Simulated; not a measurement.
# Cd6Pr3, a composed functional +U: a self-consistent calculation at fixed positions

Program: an electronic-structure code (development build), plane waves with its own PAW datasets. The cell is a slab in vacuum. It was generated, and needn't be a real material.

## Input

Lengths are in Å, energies in eV and positions fractional. Keys for the starting density, mixing and convergence are left out.

```yaml
crystal:
  lattice:
    - [3.43989, 0.0, 0.0]
    - [0.340674, -8.556151, 0.0]
    - [0.0, 0.0, 22.3116385]
  atoms:
    - { symbol: Cd, position: [0.386068, 0.42754, 0.39113614] }
    - { symbol: Cd, position: [0.392765, 0.94872, 0.50935075] }
    - { symbol: Cd, position: [0.375568, 0.476689, 0.61903291] }
    - { symbol: Cd, position: [0.602956, 0.094068, 0.38505931] }
    - { symbol: Cd, position: [0.495566, 0.62862, 0.50877322] }
    - { symbol: Cd, position: [0.480512, 0.138468, 0.61258931] }
    - { symbol: Pr, position: [0.982223, 0.767942, 0.38096709] }
    - { symbol: Pr, position: [0.030054, 0.278374, 0.50729564] }
    - { symbol: Pr, position: [0.921155, 0.814856, 0.60767655] }
kpoints:
  mp_grid: { grid: [5, 2, 1], shift: [0.5, 0.5, 0.0] }
magnetization:
  spin_polarized: false
scf:
  occupations: { method: fermi_dirac, width: 0.02 }
hamiltonian:
  pseudopotentials: { kind: paw }
  xc: { exchange: r2scan, correlation: pbe }
  hubbard:
    projectors: all-electron-ortho-atomic
    sites: [{ species: Pr, l: f, u_eff: 5.5 }]
efield:
  axis: 3
  dipole_correction: true
  amplitude: -0.105
basis:
  ecutwfc: 500
```

## Result

- Free energy: -70440.8232 eV per cell, -7826.7581 eV per atom (its zero depends on the PAW datasets)
- Energy extrapolated to zero smearing: -70440.8180 eV per cell
- Valence electrons: 159
- k-points at the start of the run: 5
- Spin: not polarised

Electrons near each atom are the smooth valence density's integral over a sphere (radii in Å: Cd 1.40, Pr 1.40). The spheres may overlap, only waves up to 11 Å⁻¹ are summed, and the values aren't ionic charges.

| Atom | Electrons |
|---|---|
| Cd 1 | 18.71 |
| Cd 2 | 18.92 |
| Cd 3 | 18.72 |
| Cd 4 | 18.70 |
| Cd 5 | 18.83 |
| Cd 6 | 18.80 |
| Pr 7 | 10.37 |
| Pr 8 | 10.43 |
| Pr 9 | 10.46 |

Eigenvalues of the Hubbard occupation matrices (for one spin):

- Pr 7 4f: 0.00 0.00 0.00 0.00 0.01 0.01 0.99
- Pr 8 4f: 0.00 0.01 0.01 0.01 0.01 0.01 0.99
- Pr 9 4f: 0.00 0.00 0.01 0.01 0.01 0.01 0.99

Long-wave Fourier components of the smooth valence density, as its integral over the cell times exp(-iG·r), in electrons:

| h k l | d, Å | Re | Im |
|---|---|---|---|
| 0 0 1 | 22.312 | -132 | 2.92 |
| 0 0 2 | 11.156 | 64.8 | -5.53 |
| 0 1 0 | 8.556 | 0.86 | -5.90 |
| 0 1 1 | 7.989 | -1.91 | 0.21 |
| 0 1 -1 | 7.989 | -1.02 | 4.75 |
| 0 0 3 | 7.437 | 4.42 | 7.60 |
| 0 1 2 | 6.789 | 4.63 | 8.23 |
| 0 1 -2 | 6.789 | 1.23 | 4.28 |
| 0 1 3 | 5.613 | -8.05 | -14.9 |
| 0 1 -3 | 5.613 | -0.68 | -17.6 |
| 0 0 4 | 5.578 | -42.0 | -9.14 |
| 0 1 4 | 4.673 | 10.3 | 17.2 |
| 0 1 -4 | 4.673 | -0.45 | 28.3 |
| 0 0 5 | 4.462 | 34.9 | 10.4 |

This state isn't known to be the ground state.
